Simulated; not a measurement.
# SnCoS4Cu2, a composed functional: a self-consistent calculation at fixed positions

Program: an electronic-structure code (development build), plane waves with its own PAW datasets. The cell is strained, with displaced atoms. It was generated, and needn't be a real material.

## Input

Lengths are in Å, energies in eV and positions fractional. Keys for the starting density, mixing and convergence are left out.

```yaml
crystal:
  lattice:
    - [-0.007417, 5.288115, -0.003169]
    - [5.294116, -0.007417, -0.001804]
    - [2.645154, 2.643517, -5.284141]
  atoms:
    - { symbol: Sn, position: [0.496066, 0.563322, 0.012535] }
    - { symbol: Co, position: [0.999093, 0.997081, 0.042488] }
    - { symbol: S, position: [0.370435, 0.370728, 0.743597] }
    - { symbol: S, position: [0.607731, 0.18772, 0.247139] }
    - { symbol: S, position: [0.85856, 0.898231, 0.759715] }
    - { symbol: S, position: [0.076494, 0.6323, 0.279163] }
    - { symbol: Cu, position: [0.743404, 0.26345, 0.509362] }
    - { symbol: Cu, position: [0.276146, 0.806784, 0.467746] }
kpoints:
  mp_grid: { grid: [4, 4, 4], shift: [0.0, 0.0, 0.0] }
magnetization:
  spin_polarized: false
scf:
  occupations: { method: fermi_dirac }
  lower_state_search: "off"
hamiltonian:
  pseudopotentials: { kind: paw }
  xc: { exchange: r2scan, correlation: pbesol }
basis:
  ecutwfc: 500
```

## Result

- Free energy: -28090.5972 eV per cell, -3511.3247 eV per atom (its zero depends on the PAW datasets)
- Energy extrapolated to zero smearing: -28090.4794 eV per cell
- Valence electrons: 93
- k-points at the start of the run: 36
- Spin: not polarised

Electrons near each atom are the smooth valence density's integral over a sphere (radii in Å: Sn 1.40, Co 1.39, S 1.32, Cu 1.40). The spheres may overlap, only waves up to 11 Å⁻¹ are summed, and the values aren't ionic charges.

| Atom | Electrons |
|---|---|
| Sn 1 | 12.72 |
| Co 2 | 16.71 |
| S 3 | 5.45 |
| S 4 | 5.72 |
| S 5 | 5.69 |
| S 6 | 5.79 |
| Cu 7 | 19.14 |
| Cu 8 | 18.65 |

Long-wave Fourier components of the smooth valence density, as its integral over the cell times exp(-iG·r), in electrons:

| h k l | d, Å | Re | Im |
|---|---|---|---|
| 0 0 1 | 5.282 | -8.82 | -7.24 |
| 0 1 1 | 4.734 | 5.26 | 2.61 |
| 0 1 0 | 4.732 | 8.61 | 2.03 |
| 1 0 1 | 4.731 | 2.73 | -3.15 |
| 1 0 0 | 4.726 | 0.84 | 0.93 |
| 1 -1 0 | 3.747 | -8.33 | -3.43 |
| 1 1 1 | 3.736 | -9.01 | -1.53 |
| 1 -1 1 | 3.056 | 45.7 | 16.3 |
| 1 -1 -1 | 3.055 | 52.0 | -0.46 |
| 1 1 2 | 3.052 | 46.2 | -25.1 |
| 1 1 0 | 3.048 | 47.7 | 0.08 |
| 0 1 2 | 2.933 | -0.23 | -0.94 |
| 1 0 2 | 2.933 | 7.55 | -4.27 |
| 0 1 -1 | 2.931 | -2.11 | 6.97 |

This state isn't known to be the ground state.
